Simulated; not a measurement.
# As8H8, LDA: a self-consistent calculation at fixed positions

Program: an electronic-structure code (development build), plane waves with its own PAW datasets. The cell is a known structure type with other elements put in, then strained and with its atoms displaced. It was generated, and needn't be a real material.

## Input

Lengths are in Å, energies in eV and positions fractional. Keys for the starting density, mixing and convergence are left out.

```yaml
crystal:
  lattice:
    - [4.295325, 4.093837, -0.114774]
    - [4.339849, -4.14146, 0.16804]
    - [1.625174, 0.253819, -7.624137]
  atoms:
    - { symbol: As, position: [0.795566, 0.203587, 0.944012] }
    - { symbol: As, position: [0.793447, 0.208804, 0.55864] }
    - { symbol: As, position: [0.204216, 0.798634, 0.064085] }
    - { symbol: As, position: [0.198535, 0.790095, 0.446771] }
    - { symbol: As, position: [0.444008, 0.24653, 0.871972] }
    - { symbol: As, position: [0.750526, 0.559079, 0.629844] }
    - { symbol: As, position: [0.554335, 0.745666, 0.140731] }
    - { symbol: As, position: [0.233478, 0.428078, 0.376766] }
    - { symbol: H, position: [0.050947, 0.944036, 0.753037] }
    - { symbol: H, position: [0.951864, 0.045851, 0.246212] }
    - { symbol: H, position: [0.548753, 0.448734, 0.763046] }
    - { symbol: H, position: [0.443469, 0.553127, 0.254918] }
    - { symbol: H, position: [0.485752, 0.09684, 0.664668] }
    - { symbol: H, position: [0.905576, 0.511964, 0.829564] }
    - { symbol: H, position: [0.504791, 0.892004, 0.339132] }
    - { symbol: H, position: [0.101648, 0.499056, 0.16255] }
kpoints:
  mp_grid: { grid: [3, 3, 3], shift: [0.5, 0.0, 0.0] }
magnetization:
  spin_polarized: false
scf:
  occupations: { method: fermi_dirac }
  lower_state_search: "off"
hamiltonian:
  pseudopotentials: { kind: paw }
  xc: lda
total_charge: 1
basis:
  ecutwfc: 420
```

## Result

- Free energy: -38306.1824 eV per cell, -2394.1364 eV per atom (its zero depends on the PAW datasets)
- Energy extrapolated to zero smearing: -38306.0904 eV per cell
- Valence electrons: 127
- k-points at the start of the run: 14
- Spin: not polarised

Electrons near each atom are the smooth valence density's integral over a sphere (radii in Å: As 1.40, H 0.66). The spheres may overlap, only waves up to 11 Å⁻¹ are summed, and the values aren't ionic charges.

| Atom | Electrons |
|---|---|
| As 1 | 13.84 |
| As 2 | 13.93 |
| As 3 | 13.86 |
| As 4 | 13.87 |
| As 5 | 14.23 |
| As 6 | 14.20 |
| As 7 | 14.26 |
| As 8 | 14.11 |
| H 9 | 0.43 |
| H 10 | 0.43 |
| H 11 | 0.83 |
| H 12 | 0.82 |
| H 13 | 0.53 |
| H 14 | 0.51 |
| H 15 | 0.55 |
| H 16 | 0.52 |

Long-wave Fourier components of the smooth valence density, as its integral over the cell times exp(-iG·r), in electrons:

| h k l | d, Å | Re | Im |
|---|---|---|---|
| 0 0 1 | 7.620 | -1.20 | -0.51 |
| 0 1 0 | 5.968 | -10.1 | -0.85 |
| 1 0 0 | 5.822 | -8.38 | 0.01 |
| 1 0 1 | 5.115 | -45.5 | -0.27 |
| 0 1 1 | 4.928 | 45.2 | -0.67 |
| 0 1 -1 | 4.498 | -13.6 | -0.16 |
| 1 0 -1 | 4.255 | 13.2 | 0.62 |
| 1 1 0 | 4.227 | 29.6 | -0.62 |
| 1 -1 0 | 4.110 | -23.2 | -0.68 |
| 1 1 1 | 4.064 | 0.65 | 0.84 |
| 0 0 2 | 3.810 | 26.4 | -1.08 |
| 1 -1 1 | 3.726 | 25.8 | -0.96 |
| 1 -1 -1 | 3.518 | -24.7 | -0.46 |
| 1 0 2 | 3.506 | 39.5 | -0.34 |

This state isn't known to be the ground state.
